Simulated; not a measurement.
# F6CoSn, r2SCAN: a self-consistent calculation at fixed positions

Program: an electronic-structure code (development build), plane waves with its own PAW datasets. The cell matches entry 1537435 of the Crystallography Open Database, at 0.980 times its volume per atom.

## Input

Lengths are in Å, energies in eV and positions fractional. Keys for the starting density, mixing and convergence are left out.

```yaml
crystal:
  lattice:
    - [2.58823766, 1.49432356, 4.6135597]
    - [-2.58823766, 1.49432356, 4.6135597]
    - [0.0, -2.98863718, 4.6135597]
  atoms:
    - { symbol: F, position: [0.421, 0.809, 0.019] }
    - { symbol: F, position: [0.019, 0.421, 0.809] }
    - { symbol: F, position: [0.809, 0.019, 0.421] }
    - { symbol: F, position: [0.579, 0.191, 0.981] }
    - { symbol: F, position: [0.981, 0.579, 0.191] }
    - { symbol: F, position: [0.191, 0.981, 0.579] }
    - { symbol: Co, position: [0.5, 0.5, 0.5] }
    - { symbol: Sn, position: [0.0, 0.0, 0.0] }
kpoints:
  mp_grid: { grid: [4, 4, 4], shift: [0.0, 0.0, 0.0] }
magnetization:
  spin_polarized: true
scf:
  occupations: { method: fermi_dirac, width: 0.0274 }
hamiltonian:
  pseudopotentials: { kind: paw }
  xc: r2scan
basis:
  ecutwfc: 500
```

## Result

- Free energy: -16029.6675 eV per cell, -2003.7084 eV per atom (its zero depends on the PAW datasets)
- Energy extrapolated to zero smearing: -16029.6675 eV per cell
- Valence electrons: 73
- k-points at the start of the run: 36 (the crystal's symmetry wasn't imposed)
- Spin: collinear
- Total spin moment of the cell: about 3.0 μB

Electrons near each atom are the smooth valence density's integral over a sphere (radii in Å: F 0.96, Co 1.39, Sn 1.40). The spheres may overlap, only waves up to 11 Å⁻¹ are summed, and the values aren't ionic charges. The spin moments are the program's own, from other spheres that don't overlap.

| Atom | Electrons | Spin moment, μB |
|---|---|---|
| F 1 | 6.73 | 0.02 |
| F 2 | 6.73 | 0.02 |
| F 3 | 6.73 | 0.02 |
| F 4 | 6.73 | 0.02 |
| F 5 | 6.73 | 0.02 |
| F 6 | 6.73 | 0.02 |
| Co 7 | 15.36 | 2.77 |
| Sn 8 | 12.88 | 0.00 |

Long-wave Fourier components of the smooth valence density, as its integral over the cell times exp(-iG·r), in electrons:

| h k l | d, Å | Re | Im |
|---|---|---|---|
| 1 1 1 | 4.614 | -3.69 | 0.00 |
| 0 1 0 | 4.265 | 2.00 | 0.00 |
| 1 0 0 | 4.265 | 2.00 | 0.00 |
| 0 0 1 | 4.265 | 2.00 | 0.00 |
| 1 1 0 | 3.763 | 18.7 | 0.00 |
| 0 1 1 | 3.763 | 18.7 | 0.00 |
| 1 0 1 | 3.763 | 18.7 | 0.00 |
| 1 2 1 | 2.739 | 22.8 | 0.00 |
| 2 1 1 | 2.739 | 22.8 | 0.00 |
| 1 1 2 | 2.739 | 22.8 | 0.00 |
| 0 1 -1 | 2.588 | 5.15 | 0.00 |
| 1 0 -1 | 2.588 | 5.15 | 0.00 |
| 1 -1 0 | 2.588 | 5.15 | 0.00 |
| 2 2 1 | 2.355 | -8.95 | 0.00 |

This state isn't known to be the ground state.
